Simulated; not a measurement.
# V2, PBE: a self-consistent calculation at fixed positions

Program: an electronic-structure code (development build), plane waves with its own PAW datasets. The cell is a known structure type with other elements put in, then strained and with its atoms displaced. It was generated, and needn't be a real material.

## Input

Lengths are in Å, energies in eV and positions fractional. Keys for the starting density, mixing and convergence are left out.

```yaml
crystal:
  lattice:
    - [2.956257, 0.005043, -0.003077]
    - [0.005043, 2.954243, 0.01947]
    - [-0.003077, 0.01947, 2.955245]
  atoms:
    - { symbol: V, position: [0.013959, 0.012203, 0.019201] }
    - { symbol: V, position: [0.477983, 0.460346, 0.499502] }
kpoints:
  mp_grid: { grid: [6, 6, 6], shift: [0.5, 0.0, 0.0] }
magnetization:
  spin_polarized: false
scf:
  occupations: { method: fermi_dirac }
  lower_state_search: "off"
hamiltonian:
  pseudopotentials: { kind: paw }
  xc: pbe
basis:
  ecutwfc: 420
```

## Result

- Free energy: -5824.7005 eV per cell, -2912.3502 eV per atom (its zero depends on the PAW datasets)
- Energy extrapolated to zero smearing: -5824.6514 eV per cell
- Valence electrons: 26
- k-points at the start of the run: 108
- Spin: not polarised

Electrons near each atom are the smooth valence density's integral over a sphere (radii in Å: V 1.40). The spheres may overlap, only waves up to 11 Å⁻¹ are summed, and the values aren't ionic charges.

| Atom | Electrons |
|---|---|
| V 1 | 12.67 |
| V 2 | 12.67 |

Long-wave Fourier components of the smooth valence density, as its integral over the cell times exp(-iG·r), in electrons:

| h k l | d, Å | Re | Im |
|---|---|---|---|
| 1 0 0 | 2.956 | 0.05 | -1.89 |
| 0 0 1 | 2.955 | -0.06 | -1.03 |
| 0 1 0 | 2.954 | 0.23 | -2.70 |
| 0 1 1 | 2.103 | 11.7 | 0.32 |
| 1 1 0 | 2.093 | 11.4 | 1.28 |
| 1 0 -1 | 2.092 | 11.9 | 1.00 |
| 1 0 1 | 2.088 | 11.7 | -0.39 |
| 1 -1 0 | 2.086 | 11.9 | -0.72 |
| 0 1 -1 | 2.075 | 11.6 | 1.70 |
| 1 1 1 | 1.714 | 0.16 | -3.03 |
| 1 -1 -1 | 1.713 | 0.00 | 1.02 |
| 1 1 -1 | 1.702 | 0.33 | -1.89 |
| 1 -1 1 | 1.696 | -0.01 | -0.10 |
| 2 0 0 | 1.478 | 7.08 | 0.36 |

This state isn't known to be the ground state.
